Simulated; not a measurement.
# LiBa2IrHg6, r2SCAN: a self-consistent calculation at fixed positions

Program: an electronic-structure code (development build), plane waves with its own PAW datasets. The cell is a known structure type with other elements put in, at an estimated volume. It was generated, and needn't be a real material.

## Input

Lengths are in Å, energies in eV and positions fractional. Keys for the starting density, mixing and convergence are left out.

```yaml
crystal:
  lattice:
    - [0.0, 4.94788144, 4.94788144]
    - [4.94788144, 0.0, 4.94788144]
    - [4.94788144, 4.94788144, 0.0]
  atoms:
    - { symbol: Li, position: [0.5, 0.5, 0.5] }
    - { symbol: Ba, position: [0.25, 0.25, 0.25] }
    - { symbol: Ba, position: [0.75, 0.75, 0.75] }
    - { symbol: Ir, position: [0.0, 0.0, 0.0] }
    - { symbol: Hg, position: [0.767, 0.233, 0.233] }
    - { symbol: Hg, position: [0.233, 0.767, 0.233] }
    - { symbol: Hg, position: [0.233, 0.767, 0.767] }
    - { symbol: Hg, position: [0.767, 0.233, 0.767] }
    - { symbol: Hg, position: [0.233, 0.233, 0.767] }
    - { symbol: Hg, position: [0.767, 0.767, 0.233] }
kpoints:
  mp_grid: { grid: [3, 3, 3], shift: [0.0, 0.0, 0.0] }
magnetization:
  spin_polarized: false
scf:
  occupations: { method: fermi_dirac }
  lower_state_search: "off"
hamiltonian:
  pseudopotentials: { kind: paw }
  xc: r2scan
basis:
  ecutwfc: 500
```

## Result

- Free energy: -107046.8365 eV per cell, -10704.6836 eV per atom (its zero depends on the PAW datasets)
- Energy extrapolated to zero smearing: -107046.7519 eV per cell
- Valence electrons: 160
- k-points at the start of the run: 4
- Spin: not polarised

Electrons near each atom are the smooth valence density's integral over a sphere (radii in Å: Li 1.40, Ba 1.40, Ir 1.40, Hg 1.40). The spheres may overlap, only waves up to 11 Å⁻¹ are summed, and the values aren't ionic charges.

| Atom | Electrons |
|---|---|
| Li 1 | 3.08 |
| Ba 2 | 7.37 |
| Ba 3 | 7.37 |
| Ir 4 | 17.38 |
| Hg 5 | 18.91 |
| Hg 6 | 18.91 |
| Hg 7 | 18.91 |
| Hg 8 | 18.91 |
| Hg 9 | 18.91 |
| Hg 10 | 18.91 |

Long-wave Fourier components of the smooth valence density, as its integral over the cell times exp(-iG·r), in electrons:

| h k l | d, Å | Re | Im |
|---|---|---|---|
| 0 0 1 | 5.713 | 23.0 | 0.00 |
| 0 1 0 | 5.713 | 23.0 | 0.00 |
| 1 0 0 | 5.713 | 23.0 | 0.00 |
| 1 1 1 | 5.713 | 23.0 | 0.00 |
| 0 1 1 | 4.948 | 37.8 | 0.00 |
| 1 0 1 | 4.948 | 37.8 | 0.00 |
| 1 1 0 | 4.948 | 37.8 | 0.00 |
| 1 2 1 | 3.499 | -4.54 | 0.00 |
| 2 1 1 | 3.499 | -4.54 | 0.00 |
| 0 1 -1 | 3.499 | -4.54 | 0.00 |
| 1 0 -1 | 3.499 | -4.54 | 0.00 |
| 1 1 2 | 3.499 | -4.54 | 0.00 |
| 1 -1 0 | 3.499 | -4.54 | 0.00 |
| 0 1 2 | 2.984 | 5.63 | 0.00 |

This state isn't known to be the ground state.
